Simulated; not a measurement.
# NaCrS2, HSE06: a self-consistent calculation at fixed positions

Program: an electronic-structure code (development build), plane waves with its own PAW datasets. The cell matches entry 9012109 of the Crystallography Open Database, at 0.970 times its volume per atom.

## Input

Lengths are in Å, energies in eV and positions fractional. Keys for the starting density, mixing and convergence are left out.

```yaml
crystal:
  lattice:
    - [1.75949491, 1.01584793, 6.43260132]
    - [-1.75949491, 1.01584793, 6.43260132]
    - [0.0, -2.03168596, 6.43260132]
  atoms:
    - { symbol: Na, position: [0.5, 0.5, 0.5] }
    - { symbol: Cr, position: [0.0, 0.0, 0.0], spin: 3.0 }
    - { symbol: S, position: [0.2662, 0.2662, 0.2662] }
    - { symbol: S, position: [0.7338, 0.7338, 0.7338] }
kpoints:
  mp_grid: { grid: [4, 4, 4], shift: [0, 0, 0] }
magnetization:
  spin_polarized: true
scf:
  occupations: { method: fermi_dirac }
hamiltonian:
  pseudopotentials: { kind: paw }
  xc: hse06
basis:
  ecutwfc: 420
```

## Result

The hybrid ran on the mesh above. Its free energy and density were then corrected to a 6×6×6 mesh, by adding the change that a PBE run showed between the two meshes.

- Free energy: -6673.1643 eV per cell, -1668.2911 eV per atom (its zero depends on the PAW datasets)
- Valence electrons: 35
- k-points at the start of the run: 13
- Spin: collinear
- Total spin moment of the cell: about 3.0 μB

Electrons near each atom are the smooth valence density's integral over a sphere (radii in Å: Na 1.40, Cr 1.40, S 1.32). The spheres may overlap, only waves up to 11 Å⁻¹ are summed, and the values aren't ionic charges. The spin moments are the program's own, from other spheres that don't overlap.

| Atom | Electrons | Spin moment, μB |
|---|---|---|
| Na 1 | 8.35 | 0.00 |
| Cr 2 | 13.37 | 2.84 |
| S 3 | 5.50 | -0.07 |
| S 4 | 5.50 | -0.07 |

Long-wave Fourier components of the smooth valence density, as its integral over the cell times exp(-iG·r), in electrons:

| h k l | d, Å | Re | Im |
|---|---|---|---|
| 1 1 1 | 6.433 | 7.42 | 0.00 |
| 2 2 2 | 3.216 | 11.6 | 0.00 |
| 0 0 1 | 3.010 | 2.12 | 0.00 |
| 0 1 0 | 3.010 | 2.12 | 0.00 |
| 1 0 0 | 3.010 | 2.12 | 0.00 |
| 0 1 1 | 2.906 | 10.7 | 0.00 |
| 1 1 0 | 2.906 | 10.7 | 0.00 |
| 1 0 1 | 2.906 | 10.7 | 0.00 |
| 1 1 2 | 2.576 | 18.1 | 0.00 |
| 1 2 1 | 2.576 | 18.1 | 0.00 |
| 2 1 1 | 2.576 | 18.1 | 0.00 |
| 1 2 2 | 2.392 | 0.32 | 0.00 |
| 2 2 1 | 2.392 | 0.32 | 0.00 |
| 2 1 2 | 2.392 | 0.32 | 0.00 |

This state isn't known to be the ground state. A hybrid can settle in a wrong state on a partly filled d or f shell, so these values are doubtful.
